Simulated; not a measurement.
# TaAl3, a composed functional: a self-consistent calculation at fixed positions

Program: an electronic-structure code (development build), plane waves with its own PAW datasets. The cell is strained, with displaced atoms. It was generated, and needn't be a real material.

## Input

Lengths are in Å, energies in eV and positions fractional. Keys for the starting density, mixing and convergence are left out.

```yaml
crystal:
  lattice:
    - [-0.025278, 3.989173, -0.023502]
    - [3.967958, -0.025278, -0.002934]
    - [1.974602, 2.008074, -4.279429]
  atoms:
    - { symbol: Ta, position: [0.503159, 0.50438, 0.997899] }
    - { symbol: Al, position: [0.008918, 0.000834, 0.9984] }
    - { symbol: Al, position: [0.730604, 0.253179, 0.512867] }
    - { symbol: Al, position: [0.25088, 0.764609, 0.492515] }
kpoints:
  mp_grid: { grid: [5, 5, 4], shift: [0.5, 0.0, 0.0] }
magnetization:
  spin_polarized: false
scf:
  occupations: { method: fermi_dirac }
  lower_state_search: "off"
hamiltonian:
  pseudopotentials: { kind: paw }
  xc: { exchange: { rpw86: 0.53, slater: 0.47 }, correlation: pbe }
basis:
  ecutwfc: 420
```

## Result

- Free energy: -11391.0942 eV per cell, -2847.7736 eV per atom (its zero depends on the PAW datasets)
- Energy extrapolated to zero smearing: -11391.0795 eV per cell
- Valence electrons: 22
- k-points at the start of the run: 51
- Spin: not polarised

Electrons near each atom are the smooth valence density's integral over a sphere (radii in Å: Ta 1.40, Al 1.40). The spheres may overlap, only waves up to 11 Å⁻¹ are summed, and the values aren't ionic charges.

| Atom | Electrons |
|---|---|
| Ta 1 | 11.19 |
| Al 2 | 2.24 |
| Al 3 | 2.22 |
| Al 4 | 2.22 |

Long-wave Fourier components of the smooth valence density, as its integral over the cell times exp(-iG·r), in electrons:

| h k l | d, Å | Re | Im |
|---|---|---|---|
| 0 0 1 | 4.266 | 7.67 | 0.19 |
| 1 0 1 | 3.630 | -7.06 | 0.00 |
| 0 1 1 | 3.600 | -6.96 | 0.11 |
| 1 0 0 | 3.597 | -7.14 | 0.10 |
| 0 1 0 | 3.595 | -6.94 | 0.21 |
| 1 -1 0 | 2.831 | 5.71 | -0.08 |
| 1 1 1 | 2.795 | 5.61 | -0.21 |
| 1 -1 1 | 2.367 | 4.76 | 0.11 |
| 1 -1 -1 | 2.351 | 4.67 | -0.01 |
| 1 1 2 | 2.348 | 4.64 | -0.10 |
| 1 0 2 | 2.329 | -4.37 | -0.04 |
| 1 1 0 | 2.328 | 4.53 | -0.21 |
| 0 1 2 | 2.313 | -4.35 | 0.01 |
| 0 1 -1 | 2.310 | -4.33 | 0.18 |

This state isn't known to be the ground state.
